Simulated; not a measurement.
# Li4CaZr, r2SCAN: a self-consistent calculation at fixed positions

Program: an electronic-structure code (development build), plane waves with its own PAW datasets. The cell is a crystal's, with a point defect. It was generated, and needn't be a real material.

## Input

Lengths are in Å, energies in eV and positions fractional. Keys for the starting density, mixing and convergence are left out.

```yaml
crystal:
  lattice:
    - [0.00108, 4.263263, 4.262333]
    - [4.264515, 0.00257, 4.260843]
    - [4.261883, 4.259141, 0.005202]
  atoms:
    - { symbol: Li, position: [0.600039, 0.638213, 0.630696] }
    - { symbol: Li, position: [0.168207, 0.628829, 0.593849] }
    - { symbol: Li, position: [0.632509, 0.607799, 0.128343] }
    - { symbol: Li, position: [0.542856, 0.135046, 0.631083] }
    - { symbol: Ca, position: [0.036506, 0.008881, 0.944401] }
    - { symbol: Zr, position: [0.233628, 0.301479, 0.234447] }
kpoints:
  mp_grid: { grid: [4, 4, 4], shift: [0.0, 0.0, 0.0] }
magnetization:
  spin_polarized: false
scf:
  occupations: { method: fermi_dirac }
  lower_state_search: "off"
hamiltonian:
  pseudopotentials: { kind: paw }
  xc: r2scan
basis:
  ecutwfc: 500
```

## Result

- Free energy: -6834.9328 eV per cell, -1139.1555 eV per atom (its zero depends on the PAW datasets)
- Energy extrapolated to zero smearing: -6834.8314 eV per cell
- Valence electrons: 34
- k-points at the start of the run: 36
- Spin: not polarised

Electrons near each atom are the smooth valence density's integral over a sphere (radii in Å: Li 1.40, Ca 1.40, Zr 1.40). The spheres may overlap, only waves up to 11 Å⁻¹ are summed, and the values aren't ionic charges.

| Atom | Electrons |
|---|---|
| Li 1 | 2.54 |
| Li 2 | 2.54 |
| Li 3 | 2.51 |
| Li 4 | 2.55 |
| Ca 5 | 8.34 |
| Zr 6 | 9.70 |

Long-wave Fourier components of the smooth valence density, as its integral over the cell times exp(-iG·r), in electrons:

| h k l | d, Å | Re | Im |
|---|---|---|---|
| 1 1 1 | 4.923 | 6.02 | 5.53 |
| 1 0 0 | 4.921 | 3.65 | -8.85 |
| 0 1 0 | 4.919 | 1.29 | -5.54 |
| 0 0 1 | 4.915 | 4.42 | -3.08 |
| 0 1 1 | 4.263 | -0.92 | 3.88 |
| 1 0 1 | 4.260 | 0.79 | -0.47 |
| 1 1 0 | 4.259 | -1.08 | -0.50 |
| 2 1 1 | 3.014 | 10.7 | 0.65 |
| 1 2 1 | 3.014 | 10.8 | -2.94 |
| 1 -1 0 | 3.014 | 11.0 | 1.05 |
| 1 1 2 | 3.013 | 10.6 | 2.87 |
| 1 0 -1 | 3.011 | 10.3 | -0.85 |
| 0 1 -1 | 3.010 | 10.2 | -5.14 |
| 1 2 2 | 2.571 | 5.54 | -4.85 |

This state isn't known to be the ground state.
